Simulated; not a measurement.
# P4Cr2, PBE +U: a self-consistent calculation at fixed positions

Program: an electronic-structure code (development build), plane waves with its own PAW datasets. The cell is strained, with displaced atoms. It was generated, and needn't be a real material.

## Input

Lengths are in Å, energies in eV and positions fractional. Keys for the starting density, mixing and convergence are left out.

```yaml
crystal:
  lattice:
    - [0.010634, 3.076298, 0.051293]
    - [4.058573, -1.523756, -0.009786]
    - [-0.626684, 1.431522, -6.313778]
  atoms:
    - { symbol: P, position: [0.598086, 0.808535, 0.602529] }
    - { symbol: P, position: [0.399618, 0.200274, 0.402396] }
    - { symbol: P, position: [0.151804, 0.257225, 0.97332] }
    - { symbol: P, position: [0.873941, 0.74195, 0.022759] }
    - { symbol: Cr, position: [0.849155, 0.39124, 0.704521], spin: 3, spin_axis: [-0.09635, 0.22009, -0.97071] }
    - { symbol: Cr, position: [0.151232, 0.605672, 0.294063], spin: -3, spin_axis: [-0.09635, 0.22009, -0.97071] }
kpoints:
  mp_grid: { grid: [6, 5, 3], shift: [0.0, 0.0, 0.5] }
magnetization:
  noncollinear: true
  spin_orbit: false
scf:
  occupations: { method: fermi_dirac }
hamiltonian:
  pseudopotentials: { kind: paw }
  xc: pbe
  hubbard:
    projectors: all-electron-ortho-atomic
    sites: [{ species: Cr, l: d, u_eff: 6.03 }]
basis:
  ecutwfc: 420
```

## Result

- Free energy: -9769.0876 eV per cell, -1628.1813 eV per atom (its zero depends on the PAW datasets)
- Energy extrapolated to zero smearing: -9769.0431 eV per cell
- Valence electrons: 48
- k-points at the start of the run: 90
- Spin: spinor wavefunctions
- Total spin moment of the cell: about (0.0, 0.0, 0.2) μB

Electrons near each atom are the smooth valence density's integral over a sphere (radii in Å: P 1.39, Cr 1.40). The spheres may overlap, only waves up to 11 Å⁻¹ are summed, and the values aren't ionic charges. The spin moments are the program's own, under a smooth weight round each atom that overlaps its neighbours', so an atom can show some of a neighbour's spin and they needn't add up to the total.

| Atom | Electrons | Spin moment (x, y, z), μB |
|---|---|---|
| P 1 | 4.78 | 0.00, -0.01, 0.03 |
| P 2 | 4.80 | 0.00, 0.00, 0.00 |
| P 3 | 5.00 | 0.00, -0.01, 0.04 |
| P 4 | 5.00 | 0.00, 0.01, -0.02 |
| Cr 5 | 13.96 | -0.29, 0.66, -2.91 |
| Cr 6 | 13.90 | 0.30, -0.68, 2.99 |

Eigenvalues of the Hubbard occupation matrices (spin and orbital together):

- Cr 5 3d: 0.10 0.14 0.16 0.20 0.21 0.77 0.83 0.86 0.90 0.96
- Cr 6 3d: 0.10 0.12 0.14 0.18 0.21 0.77 0.83 0.88 0.91 0.96

Long-wave Fourier components of the smooth valence density, as the integral over the cell of the density times exp(-iG·r), in electrons:

| h k l | d, Å | Re | Im |
|---|---|---|---|
| 0 0 1 | 6.334 | -5.60 | 0.17 |
| 0 1 0 | 4.042 | -15.7 | -0.23 |
| 0 1 -1 | 3.579 | -7.60 | -0.04 |
| 0 1 1 | 3.259 | 13.2 | 0.39 |
| 0 0 2 | 3.167 | -11.6 | -0.10 |
| 1 0 0 | 2.848 | 10.1 | -0.20 |
| 1 -1 1 | 2.803 | 9.02 | -0.24 |
| 1 -1 0 | 2.796 | -14.3 | 0.03 |
| 1 0 1 | 2.766 | -13.7 | -0.21 |
| 0 1 -2 | 2.628 | 14.2 | 0.03 |
| 1 0 -1 | 2.457 | 13.1 | -0.10 |
| 1 -1 2 | 2.380 | 13.2 | -0.06 |
| 0 1 2 | 2.377 | 7.44 | 0.00 |
| 1 -1 -1 | 2.368 | 2.08 | -0.11 |

This state isn't known to be the ground state.
